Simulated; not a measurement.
# H4K2N2, revPBE0: a self-consistent calculation at fixed positions

Program: an electronic-structure code (development build), plane waves with its own PAW datasets. The cell is strained, with displaced atoms. It was generated, and needn't be a real material.

## Input

Lengths are in Å, energies in eV and positions fractional. Keys for the starting density, mixing and convergence are left out.

```yaml
crystal:
  lattice:
    - [4.762388, 0.091014, 0.063185]
    - [0.077479, 3.964339, -0.053109]
    - [-0.567758, -0.096703, 6.17573]
  atoms:
    - { symbol: H, position: [0.292322, 0.035791, 0.878092] }
    - { symbol: H, position: [0.706439, 0.538587, 0.122572] }
    - { symbol: H, position: [0.715441, 0.958814, 0.1162] }
    - { symbol: H, position: [0.285574, 0.460878, 0.876362] }
    - { symbol: K, position: [0.228899, 0.251192, 0.296501] }
    - { symbol: K, position: [0.77077, 0.74617, 0.703487] }
    - { symbol: "N", position: [0.289153, 0.247949, 0.777813] }
    - { symbol: "N", position: [0.707789, 0.750108, 0.227633] }
kpoints:
  mp_grid: { grid: [3, 3, 2], shift: [0, 0, 0] }
magnetization:
  spin_polarized: false
scf:
  occupations: { method: fermi_dirac }
hamiltonian:
  pseudopotentials: { kind: paw }
  xc: revpbe0
basis:
  ecutwfc: 420
```

## Result

The hybrid ran on the mesh above. Its free energy and density were then corrected to a 4×5×3 mesh, by adding the change that a revPBE run showed between the two meshes.

- Free energy: -3918.3033 eV per cell, -489.7879 eV per atom (its zero depends on the PAW datasets)
- Valence electrons: 32
- k-points at the start of the run: 10
- Spin: not polarised

Electrons near each atom are the smooth valence density's integral over a sphere (radii in Å: H 0.66, K 1.40, N 1.02). The spheres may overlap, only waves up to 11 Å⁻¹ are summed, and the values aren't ionic charges.

| Atom | Electrons |
|---|---|
| H 1 | 0.91 |
| H 2 | 0.94 |
| H 3 | 0.86 |
| H 4 | 0.97 |
| K 5 | 7.82 |
| K 6 | 7.82 |
| N 7 | 5.15 |
| N 8 | 5.09 |

Long-wave Fourier components of the smooth valence density, as its integral over the cell times exp(-iG·r), in electrons:

| h k l | d, Å | Re | Im |
|---|---|---|---|
| 0 0 1 | 6.181 | -0.42 | 0.00 |
| 1 0 0 | 4.746 | -1.26 | -0.03 |
| 0 1 0 | 3.961 | -0.12 | -0.01 |
| 1 0 -1 | 3.914 | 0.50 | -0.18 |
| 1 0 1 | 3.631 | -2.91 | -0.05 |
| 0 1 -1 | 3.378 | 2.37 | -0.09 |
| 0 1 1 | 3.294 | -2.17 | -0.14 |
| 1 1 0 | 3.097 | -18.2 | -0.20 |
| 0 0 2 | 3.091 | -15.6 | 0.23 |
| 1 -1 0 | 2.988 | 17.5 | -0.04 |
| 1 1 -1 | 2.852 | 4.24 | 0.11 |
| 1 -1 -1 | 2.720 | -4.36 | 0.05 |
| 1 1 1 | 2.692 | -1.34 | -0.01 |
| 1 0 -2 | 2.687 | -8.29 | 0.02 |

This state isn't known to be the ground state.
